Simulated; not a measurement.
# SnBr8H6, r2SCAN: a self-consistent calculation at fixed positions

Program: an electronic-structure code (development build), plane waves with its own PAW datasets. The cell is a known structure type with other elements put in, then strained and with its atoms displaced. It was generated, and needn't be a real material.

## Input

Lengths are in Å, energies in eV and positions fractional. Keys for the starting density, mixing and convergence are left out.

```yaml
crystal:
  lattice:
    - [3.408645, 5.912433, 0.033923]
    - [-3.451382, 5.937107, 0.056531]
    - [-0.00681, -3.901207, 6.392244]
  atoms:
    - { symbol: Sn, position: [0.975855, 0.032931, 0.997079] }
    - { symbol: Br, position: [0.433775, 0.113983, 0.320563] }
    - { symbol: Br, position: [0.800866, 0.423857, 0.329145] }
    - { symbol: Br, position: [0.148151, 0.752054, 0.329339] }
    - { symbol: Br, position: [0.569017, 0.869681, 0.66386] }
    - { symbol: Br, position: [0.226363, 0.553586, 0.654346] }
    - { symbol: Br, position: [0.873197, 0.245017, 0.664258] }
    - { symbol: Br, position: [0.355197, 0.341331, 0.99793] }
    - { symbol: Br, position: [0.653704, 0.674295, 0.988251] }
    - { symbol: H, position: [0.387746, 0.79604, 0.241533] }
    - { symbol: H, position: [0.086362, 0.396481, 0.262505] }
    - { symbol: H, position: [0.758948, 0.083046, 0.240552] }
    - { symbol: H, position: [0.599303, 0.239557, 0.737496] }
    - { symbol: H, position: [0.894699, 0.618566, 0.724073] }
    - { symbol: H, position: [0.218119, 0.931372, 0.758094] }
kpoints:
  mp_grid: { grid: [3, 3, 3], shift: [0.0, 0.5, 0.0] }
magnetization:
  spin_polarized: false
scf:
  occupations: { method: fermi_dirac, width: 0.0136 }
  lower_state_search: "off"
hamiltonian:
  pseudopotentials: { kind: paw }
  xc: r2scan
basis:
  ecutwfc: 500
```

## Result

- Free energy: -28464.8928 eV per cell, -1897.6595 eV per atom (its zero depends on the PAW datasets)
- Energy extrapolated to zero smearing: -28464.8927 eV per cell
- Valence electrons: 76
- k-points at the start of the run: 14
- Spin: not polarised

Electrons near each atom are the smooth valence density's integral over a sphere (radii in Å: Sn 1.40, Br 1.40, H 0.66). The spheres may overlap, only waves up to 11 Å⁻¹ are summed, and the values aren't ionic charges.

| Atom | Electrons |
|---|---|
| Sn 1 | 11.90 |
| Br 2 | 5.97 |
| Br 3 | 5.99 |
| Br 4 | 5.96 |
| Br 5 | 5.98 |
| Br 6 | 5.96 |
| Br 7 | 5.95 |
| Br 8 | 6.05 |
| Br 9 | 6.05 |
| H 10 | 0.42 |
| H 11 | 0.43 |
| H 12 | 0.41 |
| H 13 | 0.42 |
| H 14 | 0.43 |
| H 15 | 0.41 |

Long-wave Fourier components of the smooth valence density, as its integral over the cell times exp(-iG·r), in electrons:

| h k l | d, Å | Re | Im |
|---|---|---|---|
| 0 0 1 | 6.422 | 6.46 | 0.04 |
| 0 1 0 | 5.711 | 4.31 | -2.37 |
| 1 0 0 | 5.660 | 4.71 | 1.33 |
| 1 1 -1 | 5.638 | 6.80 | -0.28 |
| 1 1 0 | 5.081 | 6.93 | -1.17 |
| 1 0 -1 | 5.038 | 7.00 | 2.37 |
| 0 1 -1 | 5.035 | 8.27 | -1.59 |
| 0 1 1 | 3.769 | 5.40 | -2.23 |
| 1 0 1 | 3.739 | 2.28 | 1.63 |
| 1 1 -2 | 3.710 | 5.34 | 0.17 |
| 1 2 -1 | 3.433 | 4.05 | -3.54 |
| 1 -1 0 | 3.430 | 1.90 | 4.28 |
| 2 1 -1 | 3.412 | 4.62 | 0.51 |
| 1 1 1 | 3.253 | 5.82 | -0.05 |

This state isn't known to be the ground state.
